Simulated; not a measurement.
# SnRbI3, a composed functional: a self-consistent calculation at fixed positions

Program: an electronic-structure code (development build), plane waves with its own PAW datasets. The cell is a known structure type with other elements put in, at an estimated volume. It was generated, and needn't be a real material.

## Input

Lengths are in Å, energies in eV and positions fractional. Keys for the starting density, mixing and convergence are left out.

```yaml
crystal:
  lattice:
    - [6.041449, 0.0, 0.0]
    - [0.0, 6.041449, 0.0]
    - [0.0, 0.0, 6.041449]
  atoms:
    - { symbol: Sn, position: [0.0, 0.0, 0.0] }
    - { symbol: Rb, position: [0.5, 0.5, 0.5] }
    - { symbol: I, position: [0.5, 0.0, 0.0] }
    - { symbol: I, position: [0.0, 0.5, 0.0] }
    - { symbol: I, position: [0.0, 0.0, 0.5] }
kpoints:
  mp_grid: { grid: [3, 3, 3], shift: [0.0, 0.0, 0.0] }
magnetization:
  spin_polarized: false
scf:
  occupations: { method: fermi_dirac }
  lower_state_search: "off"
hamiltonian:
  pseudopotentials: { kind: paw }
  xc: { exchange: { pbe: 0.31, slater: 0.69 }, correlation: pbe }
basis:
  ecutwfc: 420
```

## Result

- Free energy: -31148.7515 eV per cell, -6229.7503 eV per atom (its zero depends on the PAW datasets)
- Energy extrapolated to zero smearing: -31148.7515 eV per cell
- Valence electrons: 74
- k-points at the start of the run: 4
- Spin: not polarised

Electrons near each atom are the smooth valence density's integral over a sphere (radii in Å: Sn 1.40, Rb 1.40, I 1.40). The spheres may overlap, only waves up to 11 Å⁻¹ are summed, and the values aren't ionic charges.

| Atom | Electrons |
|---|---|
| Sn 1 | 12.11 |
| Rb 2 | 7.40 |
| I 3 | 15.07 |
| I 4 | 15.07 |
| I 5 | 15.07 |

Long-wave Fourier components of the smooth valence density, as the integral over the cell of the density times exp(-iG·r), in electrons:

| h k l | d, Å | Re | Im |
|---|---|---|---|
| 0 0 1 | 6.041 | 19.5 | 0.00 |
| 0 1 0 | 6.041 | 19.5 | 0.00 |
| 1 0 0 | 6.041 | 19.5 | 0.00 |
| 0 1 1 | 4.272 | 3.14 | 0.00 |
| 0 1 -1 | 4.272 | 3.14 | 0.00 |
| 1 0 1 | 4.272 | 3.14 | 0.00 |
| 1 0 -1 | 4.272 | 3.14 | 0.00 |
| 1 1 0 | 4.272 | 3.14 | 0.00 |
| 1 -1 0 | 4.272 | 3.14 | 0.00 |
| 1 1 1 | 3.488 | -29.9 | 0.00 |
| 1 1 -1 | 3.488 | -29.9 | 0.00 |
| 1 -1 1 | 3.488 | -29.9 | 0.00 |
| 1 -1 -1 | 3.488 | -29.9 | 0.00 |
| 0 0 2 | 3.021 | 42.8 | 0.00 |

This state isn't known to be the ground state.
